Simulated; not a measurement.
# Be3F4, PBE: a self-consistent calculation at fixed positions

Program: an electronic-structure code (development build), plane waves with its own PAW datasets. The cell is a known structure type with other elements put in, then strained and with its atoms displaced. It was generated, and needn't be a real material.

## Input

Lengths are in Å, energies in eV and positions fractional. Keys for the starting density, mixing and convergence are left out.

```yaml
crystal:
  lattice:
    - [0.033535, 3.10112, 0.055856]
    - [3.231114, 0.033535, 0.064349]
    - [1.528388, 1.477109, -5.199729]
  atoms:
    - { symbol: Be, position: [0.352569, 0.386234, 0.308629] }
    - { symbol: Be, position: [0.664444, 0.666885, 0.699221] }
    - { symbol: F, position: [0.021165, 0.500123, 0.991661] }
    - { symbol: F, position: [0.521392, 0.970529, 0.98893] }
    - { symbol: Be, position: [0.996438, 0.081296, 0.983218] }
    - { symbol: F, position: [0.123378, 0.161382, 0.704457] }
    - { symbol: F, position: [0.848629, 0.81629, 0.325607] }
kpoints:
  mp_grid: { grid: [6, 6, 4], shift: [0.5, 0.5, 0.5] }
magnetization:
  spin_polarized: false
scf:
  occupations: { method: gaussian, width: 0.041 }
  lower_state_search: "off"
hamiltonian:
  pseudopotentials: { kind: paw }
  xc: pbe
basis:
  ecutwfc: 420
```

## Result

- Free energy: -3507.5255 eV per cell, -501.0751 eV per atom (its zero depends on the PAW datasets)
- Energy extrapolated to zero smearing: -3507.5242 eV per cell
- Valence electrons: 34
- k-points at the start of the run: 72
- Spin: not polarised

Electrons near each atom are the smooth valence density's integral over a sphere (radii in Å: Be 1.31, F 0.96). The spheres may overlap, only waves up to 11 Å⁻¹ are summed, and the values aren't ionic charges.

| Atom | Electrons |
|---|---|
| Be 1 | 1.50 |
| Be 2 | 1.61 |
| F 3 | 6.93 |
| F 4 | 6.91 |
| Be 5 | 7.79 |
| F 6 | 6.85 |
| F 7 | 6.74 |

Long-wave Fourier components of the smooth valence density, as its integral over the cell times exp(-iG·r), in electrons:

| h k l | d, Å | Re | Im |
|---|---|---|---|
| 0 0 1 | 5.254 | 8.42 | 1.36 |
| 0 1 0 | 3.121 | 5.00 | 1.08 |
| 0 1 1 | 3.053 | 6.92 | 0.73 |
| 1 0 0 | 3.001 | 7.01 | 0.64 |
| 1 0 1 | 2.945 | 5.10 | 0.03 |
| 0 0 2 | 2.627 | 2.84 | 2.74 |
| 0 1 -1 | 2.422 | -8.82 | -0.98 |
| 1 0 -1 | 2.362 | -8.13 | -1.56 |
| 0 1 2 | 2.329 | -8.41 | 1.97 |
| 1 0 2 | 2.282 | -8.58 | 0.87 |
| 1 1 1 | 2.259 | 0.28 | 0.31 |
| 1 -1 0 | 2.214 | 0.23 | 2.27 |
| 1 1 0 | 2.116 | -11.4 | -0.29 |
| 1 -1 1 | 2.042 | -12.7 | 1.90 |

This state isn't known to be the ground state.
